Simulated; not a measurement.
# AuNi, a composed functional: a self-consistent calculation at fixed positions

Program: an electronic-structure code (development build), plane waves with its own PAW datasets. The cell is a known structure type with other elements put in, then strained and with its atoms displaced. It was generated, and needn't be a real material.

## Input

Lengths are in Å, energies in eV and positions fractional. Keys for the starting density, mixing and convergence are left out.

```yaml
crystal:
  lattice:
    - [2.724267, 0.002566, 0.035935]
    - [0.002566, 2.760195, -0.014093]
    - [0.0471, -0.018472, 3.637245]
  atoms:
    - { symbol: Au, position: [0.050498, 0.019644, 0.989559] }
    - { symbol: Ni, position: [0.47166, 0.473108, 0.397342] }
kpoints:
  mp_grid: { grid: [4, 4, 3], shift: [0, 0, 0] }
magnetization:
  spin_polarized: false
scf:
  occupations: { method: gaussian, width: 0.0106 }
hamiltonian:
  pseudopotentials: { kind: paw }
  xc:
    exchange: pbe
    correlation: pbe
    exx: { coeff: 0.311, omega: 0.139 }
basis:
  ecutwfc: 420
```

## Result

The hybrid ran on the mesh above. Its free energy and density were then corrected to a 7×6×5 mesh, by adding the change that a PBE run showed between the two meshes.

- Free energy: -18988.9705 eV per cell, -9494.4852 eV per atom (its zero depends on the PAW datasets)
- Valence electrons: 37
- k-points at the start of the run: 26
- Spin: not polarised

Electrons near each atom are the smooth valence density's integral over a sphere (radii in Å: Au 1.40, Ni 1.38). The spheres may overlap, only waves up to 11 Å⁻¹ are summed, and the values aren't ionic charges.

| Atom | Electrons |
|---|---|
| Au 1 | 18.19 |
| Ni 2 | 18.04 |

Long-wave Fourier components of the smooth valence density, as its integral over the cell times exp(-iG·r), in electrons:

| h k l | d, Å | Re | Im |
|---|---|---|---|
| 0 0 1 | 3.636 | 1.65 | -8.06 |
| 0 1 0 | 2.760 | -2.22 | -3.56 |
| 1 0 0 | 2.724 | -2.71 | -5.67 |
| 0 1 -1 | 2.209 | 18.2 | -6.79 |
| 1 0 1 | 2.208 | 15.7 | 6.34 |
| 0 1 1 | 2.188 | 15.9 | 7.80 |
| 1 0 -1 | 2.153 | 17.4 | -8.01 |
| 1 1 0 | 1.941 | 15.8 | 0.65 |
| 1 -1 0 | 1.937 | 16.9 | -1.19 |
| 0 0 2 | 1.818 | 8.52 | 10.1 |
| 1 -1 1 | 1.728 | -2.06 | -6.33 |
| 1 1 1 | 1.720 | -0.13 | -9.67 |
| 1 1 -1 | 1.704 | -4.20 | 0.17 |
| 1 -1 -1 | 1.691 | -2.38 | 4.08 |

This state isn't known to be the ground state.
